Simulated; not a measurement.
# WMo, a composed functional: a self-consistent calculation at fixed positions

Program: an electronic-structure code (development build), plane waves with its own PAW datasets. The cell is a known structure type with other elements put in, at an estimated volume. It was generated, and needn't be a real material.

## Input

Lengths are in Å, energies in eV and positions fractional. Keys for the starting density, mixing and convergence are left out.

```yaml
crystal:
  lattice:
    - [3.1992833, 0.0, 0.0]
    - [-1.59964115, 2.77066052, 0.0]
    - [0.0, 0.0, 3.13620298]
  atoms:
    - { symbol: W, position: [0.0, 0.0, 0.0], spin: 1.0 }
    - { symbol: Mo, position: [0.6667, 0.3333, 0.5], spin: 2.0 }
kpoints:
  mp_grid: { grid: [4, 4, 4], shift: [0, 0, 0] }
magnetization:
  spin_polarized: true
scf:
  occupations: { method: fermi_dirac }
hamiltonian:
  pseudopotentials: { kind: paw }
  xc:
    exchange: pbe
    correlation: pbe
    exx: { coeff: 0.413, omega: 0.256 }
basis:
  ecutwfc: 420
```

## Result

The hybrid ran on the mesh above. Its free energy and density were then corrected to a 6×6×6 mesh, by adding the change that a PBE run showed between the two meshes.

- Free energy: -15342.0927 eV per cell, -7671.0464 eV per atom (its zero depends on the PAW datasets)
- Valence electrons: 28
- k-points at the start of the run: 21
- Spin: collinear, with every site's spin moment under 0.01 μB

Electrons near each atom are the smooth valence density's integral over a sphere (radii in Å: W 1.40, Mo 1.40). The spheres may overlap, only waves up to 11 Å⁻¹ are summed, and the values aren't ionic charges.

| Atom | Electrons |
|---|---|
| W 1 | 13.41 |
| Mo 2 | 13.81 |

Long-wave Fourier components of the smooth valence density, as its integral over the cell times exp(-iG·r), in electrons:

| h k l | d, Å | Re | Im |
|---|---|---|---|
| 0 0 1 | 3.136 | -0.41 | 0.00 |
| 0 1 0 | 2.771 | 3.15 | -6.20 |
| 1 0 0 | 2.771 | 3.15 | 6.20 |
| 1 -1 0 | 2.771 | 3.15 | -6.20 |
| 0 1 1 | 2.076 | 6.45 | 3.99 |
| 0 1 -1 | 2.076 | 6.45 | 3.99 |
| 1 0 1 | 2.076 | 6.45 | -3.99 |
| 1 0 -1 | 2.076 | 6.45 | -3.99 |
| 1 -1 1 | 2.076 | 6.45 | 3.99 |
| 1 -1 -1 | 2.076 | 6.45 | 3.99 |
| 1 1 0 | 1.600 | 4.86 | 0.00 |
| 1 -2 0 | 1.600 | 4.86 | 0.00 |
| 2 -1 0 | 1.600 | 4.86 | 0.00 |
| 0 0 2 | 1.568 | 4.29 | 0.00 |

This state isn't known to be the ground state.
